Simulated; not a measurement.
# Ba2LuO6Re, a composed functional: a self-consistent calculation at fixed positions

Program: an electronic-structure code (development build), plane waves with its own PAW datasets. The cell is a known structure type with other elements put in, then strained and with its atoms displaced. It was generated, and needn't be a real material.

## Input

Lengths are in Å, energies in eV and positions fractional. Keys for the starting density, mixing and convergence are left out.

```yaml
crystal:
  lattice:
    - [-0.041394, 4.27054, 4.106102]
    - [3.950131, 0.041498, 4.02321]
    - [4.03725, 4.274766, -0.045621]
  atoms:
    - { symbol: Ba, position: [0.244027, 0.273754, 0.270417] }
    - { symbol: Ba, position: [0.684361, 0.756744, 0.767933] }
    - { symbol: Lu, position: [0.474574, 0.531488, 0.467592] }
    - { symbol: O, position: [0.74296, 0.255515, 0.179675] }
    - { symbol: O, position: [0.248678, 0.741251, 0.231529] }
    - { symbol: O, position: [0.211586, 0.799133, 0.699817] }
    - { symbol: O, position: [0.737073, 0.207555, 0.786151] }
    - { symbol: O, position: [0.230181, 0.25866, 0.79304] }
    - { symbol: O, position: [0.788289, 0.720896, 0.219791] }
    - { symbol: Re, position: [0.029038, 0.94513, 0.057709] }
kpoints:
  mp_grid: { grid: [2, 2, 2], shift: [0, 0, 0] }
magnetization:
  spin_polarized: false
scf:
  occupations: { method: fermi_dirac, width: 0.088 }
hamiltonian:
  pseudopotentials: { kind: paw }
  xc:
    exchange: pbe
    correlation: pbe
    exx: [{ coeff: 0.245, omega: 1.167 }, { coeff: 0.086 }]
basis:
  ecutwfc: 420
```

## Result

The hybrid ran on the mesh above. Its free energy and density were then corrected to a 4×4×4 mesh, by adding the change that a PBE run showed between the two meshes.

- Free energy: -40914.7278 eV per cell, -4091.4728 eV per atom (its zero depends on the PAW datasets)
- Valence electrons: 96
- k-points at the start of the run: 8
- Spin: not polarised

Electrons near each atom are the smooth valence density's integral over a sphere (radii in Å: Ba 1.40, Lu 1.40, O 0.95, Re 1.40). The spheres may overlap, only waves up to 11 Å⁻¹ are summed, and the values aren't ionic charges.

| Atom | Electrons |
|---|---|
| Ba 1 | 7.46 |
| Ba 2 | 7.43 |
| Lu 3 | 23.59 |
| O 4 | 5.78 |
| O 5 | 6.09 |
| O 6 | 5.72 |
| O 7 | 5.60 |
| O 8 | 5.68 |
| O 9 | 5.78 |
| Re 10 | 14.74 |

Long-wave Fourier components of the smooth valence density, as the integral over the cell of the density times exp(-iG·r), in electrons:

| h k l | d, Å | Re | Im |
|---|---|---|---|
| 0 0 1 | 4.806 | -5.08 | -7.82 |
| 1 0 0 | 4.799 | -9.25 | -5.74 |
| 1 1 1 | 4.729 | -7.09 | -4.89 |
| 0 1 0 | 4.668 | -9.26 | 7.51 |
| 1 0 1 | 4.252 | 26.4 | 4.86 |
| 1 1 0 | 4.086 | 29.8 | 1.33 |
| 0 1 1 | 4.013 | 29.9 | 1.43 |
| 2 1 1 | 2.960 | 19.5 | 7.21 |
| 1 1 2 | 2.935 | 21.7 | -6.18 |
| 0 1 -1 | 2.933 | 18.5 | -8.88 |
| 1 0 -1 | 2.909 | 22.5 | 5.88 |
| 1 -1 0 | 2.902 | 20.0 | 1.30 |
| 1 2 1 | 2.818 | 21.5 | 0.95 |
| 1 0 2 | 2.550 | -8.15 | -13.8 |

This state isn't known to be the ground state.
